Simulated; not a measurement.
# Li3LaBi2, PBE: a self-consistent calculation at fixed positions

Program: an electronic-structure code (development build), plane waves with its own PAW datasets. The cell is strained, with displaced atoms. It was generated, and needn't be a real material.

## Input

Lengths are in Å, energies in eV and positions fractional. Keys for the starting density, mixing and convergence are left out.

```yaml
crystal:
  lattice:
    - [4.610548, 0.007474, 0.075484]
    - [-2.298801, 3.919255, -0.00092]
    - [0.121119, 0.068224, 7.790468]
  atoms:
    - { symbol: Li, position: [0.380355, 0.563801, 0.637855] }
    - { symbol: Li, position: [0.727158, 0.349059, 0.37627] }
    - { symbol: Li, position: [0.948014, 0.001413, 0.482364] }
    - { symbol: La, position: [0.007528, 0.914755, 0.987203] }
    - { symbol: Bi, position: [0.372629, 0.700649, 0.248584] }
    - { symbol: Bi, position: [0.700782, 0.342284, 0.749722] }
kpoints:
  mp_grid: { grid: [5, 5, 3], shift: [0.0, 0.0, 0.0] }
magnetization:
  spin_polarized: false
scf:
  occupations: { method: fermi_dirac }
  lower_state_search: "off"
hamiltonian:
  pseudopotentials: { kind: paw }
  xc: pbe
basis:
  ecutwfc: 420
```

## Result

- Free energy: -31660.5702 eV per cell, -5276.7617 eV per atom (its zero depends on the PAW datasets)
- Energy extrapolated to zero smearing: -31660.5662 eV per cell
- Valence electrons: 50
- k-points at the start of the run: 38
- Spin: not polarised

Electrons near each atom are the smooth valence density's integral over a sphere (radii in Å: Li 1.40, La 1.40, Bi 1.40). The spheres may overlap, only waves up to 11 Å⁻¹ are summed, and the values aren't ionic charges.

| Atom | Electrons |
|---|---|
| Li 1 | 2.93 |
| Li 2 | 2.79 |
| Li 3 | 2.58 |
| La 4 | 8.24 |
| Bi 5 | 13.04 |
| Bi 6 | 13.12 |

Long-wave Fourier components of the smooth valence density, as its integral over the cell times exp(-iG·r), in electrons:

| h k l | d, Å | Re | Im |
|---|---|---|---|
| 0 0 1 | 7.787 | 2.91 | 0.59 |
| 1 0 0 | 3.979 | -4.28 | 3.50 |
| 1 -1 0 | 3.969 | -5.06 | -1.00 |
| 0 1 0 | 3.922 | -4.81 | 3.24 |
| 0 0 2 | 3.893 | -12.8 | 1.20 |
| 1 0 1 | 3.597 | -8.83 | 1.47 |
| 1 -1 1 | 3.562 | 16.4 | -3.30 |
| 0 1 1 | 3.529 | 19.1 | 0.62 |
| 1 -1 -1 | 3.510 | -10.5 | -3.84 |
| 1 0 -1 | 3.491 | 17.1 | -4.37 |
| 0 1 -1 | 3.478 | -10.2 | 6.03 |
| 1 0 2 | 2.835 | 9.57 | 0.99 |
| 1 -1 2 | 2.805 | 15.5 | -3.43 |
| 0 1 2 | 2.788 | 13.1 | 2.22 |

This state isn't known to be the ground state.
